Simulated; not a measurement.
# YMn, ωPBEh: a self-consistent calculation at fixed positions

Program: an electronic-structure code (development build), plane waves with its own PAW datasets. The cell is a known structure type with other elements put in, at an estimated volume. It was generated, and needn't be a real material.

## Input

Lengths are in Å, energies in eV and positions fractional. Keys for the starting density, mixing and convergence are left out.

```yaml
crystal:
  lattice:
    - [0.0, 2.715039, 2.715039]
    - [2.715039, 0.0, 2.715039]
    - [2.715039, 2.715039, 0.0]
  atoms:
    - { symbol: "Y", position: [0.0, 0.0, 0.0] }
    - { symbol: Mn, position: [0.5, 0.5, 0.5] }
kpoints:
  mp_grid: { grid: [4, 4, 4], shift: [0, 0, 0] }
magnetization:
  spin_polarized: false
scf:
  occupations: { method: fermi_dirac }
hamiltonian:
  pseudopotentials: { kind: paw }
  xc: wpbeh
basis:
  ecutwfc: 420
```

## Result

The hybrid ran on the mesh above. Its free energy and density were then corrected to a 6×6×6 mesh, by adding the change that a PBE run showed between the two meshes.

- Free energy: -7744.6012 eV per cell, -3872.3006 eV per atom (its zero depends on the PAW datasets)
- Valence electrons: 26
- k-points at the start of the run: 8
- Spin: not polarised

Electrons near each atom are the smooth valence density's integral over a sphere (radii in Å: Y 1.40, Mn 1.40). The spheres may overlap, only waves up to 11 Å⁻¹ are summed, and the values aren't ionic charges.

| Atom | Electrons |
|---|---|
| Y 1 | 9.14 |
| Mn 2 | 14.50 |

Long-wave Fourier components of the smooth valence density, as its integral over the cell times exp(-iG·r), in electrons:

| h k l | d, Å | Re | Im |
|---|---|---|---|
| 0 0 1 | 3.135 | -5.17 | 0.00 |
| 0 1 0 | 3.135 | -5.17 | 0.00 |
| 1 0 0 | 3.135 | -5.17 | 0.00 |
| 1 1 1 | 3.135 | -5.17 | 0.00 |
| 0 1 1 | 2.715 | 14.3 | 0.00 |
| 1 0 1 | 2.715 | 14.3 | 0.00 |
| 1 1 0 | 2.715 | 14.3 | 0.00 |
| 1 1 2 | 1.920 | 9.84 | 0.00 |
| 1 2 1 | 1.920 | 9.84 | 0.00 |
| 1 -1 0 | 1.920 | 9.84 | 0.00 |
| 2 1 1 | 1.920 | 9.84 | 0.00 |
| 0 1 -1 | 1.920 | 9.84 | 0.00 |
| 1 0 -1 | 1.920 | 9.84 | 0.00 |
| 0 1 2 | 1.637 | -4.27 | 0.00 |

This state isn't known to be the ground state.
